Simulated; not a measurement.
# C10Pd2, PBEsol with spin-orbit coupling: a self-consistent calculation at fixed positions

Program: an electronic-structure code (development build), plane waves with its own PAW datasets. The cell is a known structure type with other elements put in, at an estimated volume. It was generated, and needn't be a real material.

## Input

Lengths are in Å, energies in eV and positions fractional. Keys for the starting density, mixing and convergence are left out.

```yaml
crystal:
  lattice:
    - [0.0, 5.003917, 0.0]
    - [5.003917, 0.0, 0.0]
    - [2.501958, 2.501958, -3.881372]
  atoms:
    - { symbol: C, position: [0.0, 0.0, 0.0] }
    - { symbol: C, position: [0.5, 0.5, 0.0] }
    - { symbol: Pd, position: [0.25, 0.25, 0.5] }
    - { symbol: Pd, position: [0.75, 0.75, 0.5] }
    - { symbol: C, position: [0.79, 0.29, 0.72] }
    - { symbol: C, position: [0.29, 0.49, 0.72] }
    - { symbol: C, position: [0.49, 0.99, 0.72] }
    - { symbol: C, position: [0.99, 0.79, 0.72] }
    - { symbol: C, position: [0.71, 0.51, 0.28] }
    - { symbol: C, position: [0.21, 0.71, 0.28] }
    - { symbol: C, position: [0.01, 0.21, 0.28] }
    - { symbol: C, position: [0.51, 0.01, 0.28] }
kpoints:
  mp_grid: { grid: [4, 4, 5], shift: [0.0, 0.0, 0.0] }
magnetization:
  noncollinear: true
  spin_orbit: true
scf:
  occupations: { method: fermi_dirac, width: 0.0305 }
hamiltonian:
  pseudopotentials: { kind: paw_fr }
  xc: pbesol
basis:
  ecutwfc: 420
```

## Result

- Free energy: -16239.9243 eV per cell, -1353.3270 eV per atom (its zero depends on the PAW datasets)
- Energy extrapolated to zero smearing: -16239.9140 eV per cell
- Valence electrons: 76
- k-points at the start of the run: 27
- Spin: spinor wavefunctions, with every site's spin moment under 0.01 μB

Electrons near each atom are the smooth valence density's integral over a sphere (radii in Å: C 1.06, Pd 1.40). The spheres may overlap, only waves up to 11 Å⁻¹ are summed, and the values aren't ionic charges.

| Atom | Electrons |
|---|---|
| C 1 | 3.72 |
| C 2 | 3.72 |
| Pd 3 | 18.89 |
| Pd 4 | 18.89 |
| C 5 | 3.49 |
| C 6 | 3.49 |
| C 7 | 3.49 |
| C 8 | 3.49 |
| C 9 | 3.49 |
| C 10 | 3.49 |
| C 11 | 3.49 |
| C 12 | 3.49 |

Long-wave Fourier components of the smooth valence density, as its integral over the cell times exp(-iG·r), in electrons:

| h k l | d, Å | Re | Im |
|---|---|---|---|
| 0 0 1 | 3.881 | -25.6 | 0.00 |
| 1 1 1 | 3.538 | 23.7 | 0.00 |
| 1 -1 0 | 3.538 | 23.7 | 0.00 |
| 1 1 0 | 2.615 | -15.7 | 0.00 |
| 1 1 2 | 2.615 | -15.7 | 0.00 |
| 1 -1 1 | 2.615 | -15.7 | 0.00 |
| 1 -1 -1 | 2.615 | -15.7 | 0.00 |
| 0 2 1 | 2.502 | 18.7 | 0.00 |
| 2 0 1 | 2.502 | 18.7 | 0.00 |
| 1 2 1 | 2.150 | 5.09 | 0.00 |
| 1 -2 0 | 2.150 | -5.09 | 0.00 |
| 2 1 1 | 2.150 | -5.09 | 0.00 |
| 2 -1 0 | 2.150 | 5.09 | 0.00 |
| 1 2 2 | 2.150 | 5.09 | 0.00 |

This state isn't known to be the ground state.
